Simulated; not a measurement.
# Sb3Ti2Cu, a composed functional: a self-consistent calculation at fixed positions

Program: an electronic-structure code (development build), plane waves with its own PAW datasets. The cell is a slab in vacuum. It was generated, and needn't be a real material.

## Input

Lengths are in Å, energies in eV and positions fractional. Keys for the starting density, mixing and convergence are left out.

```yaml
crystal:
  lattice:
    - [11.7017, 0.0, 0.0]
    - [-0.051167, -3.912882, 0.0]
    - [0.0, 0.0, 14.456986]
  atoms:
    - { symbol: Sb, position: [0.641999, 0.039722, 0.039521] }
    - { symbol: Sb, position: [0.423503, 0.420468, 0.002934] }
    - { symbol: Ti, position: [0.45216, 0.008083, 0.180626], spin: 1.0 }
    - { symbol: Ti, position: [0.819253, 0.4594, 0.091897], spin: 1.0 }
    - { symbol: Sb, position: [0.090423, 0.592186, 0.061197] }
    - { symbol: Cu, position: [0.187611, 0.077063, 0.172719], spin: 1.0 }
kpoints:
  mp_grid: { grid: [2, 5, 1], shift: [0.5, 0.0, 0.0] }
magnetization:
  spin_polarized: true
scf:
  occupations: { method: fermi_dirac }
hamiltonian:
  pseudopotentials: { kind: paw }
  xc: { exchange: r2scan, correlation: pbe }
basis:
  ecutwfc: 500
```

## Result

- Free energy: -31126.9723 eV per cell, -5187.8287 eV per atom (its zero depends on the PAW datasets)
- Energy extrapolated to zero smearing: -31126.8978 eV per cell
- Valence electrons: 88
- k-points at the start of the run: 5
- Spin: collinear
- Total spin moment of the cell: about 0.2 μB

Electrons near each atom are the smooth valence density's integral over a sphere (radii in Å: Sb 1.40, Ti 1.40, Cu 1.40). The spheres may overlap, only waves up to 11 Å⁻¹ are summed, and the values aren't ionic charges. The spin moments are the program's own, from other spheres that don't overlap.

| Atom | Electrons | Spin moment, μB |
|---|---|---|
| Sb 1 | 13.07 | -0.01 |
| Sb 2 | 12.84 | -0.25 |
| Ti 3 | 10.40 | 1.88 |
| Ti 4 | 10.42 | -1.67 |
| Sb 5 | 12.89 | 0.11 |
| Cu 6 | 18.07 | 0.02 |

Long-wave Fourier components of the smooth valence density, as its integral over the cell times exp(-iG·r), in electrons:

| h k l | d, Å | Re | Im |
|---|---|---|---|
| 0 0 1 | 14.457 | 65.8 | -42.7 |
| 1 0 0 | 11.701 | -8.59 | -13.4 |
| 1 0 1 | 9.095 | -20.1 | -4.99 |
| 1 0 -1 | 9.095 | 5.47 | -2.54 |
| 0 0 2 | 7.229 | 22.3 | -49.3 |
| 1 0 2 | 6.150 | -14.1 | 7.69 |
| 1 0 -2 | 6.150 | 1.04 | 18.0 |
| 2 0 0 | 5.850 | -0.72 | -12.7 |
| 2 0 1 | 5.423 | -6.95 | -3.69 |
| 2 0 -1 | 5.423 | 10.5 | -14.7 |
| 0 0 3 | 4.819 | -2.41 | -24.8 |
| 2 0 2 | 4.548 | -4.34 | 4.94 |
| 2 0 -2 | 4.548 | 18.9 | -8.72 |
| 1 0 3 | 4.456 | 0.97 | 6.90 |

This state isn't known to be the ground state.
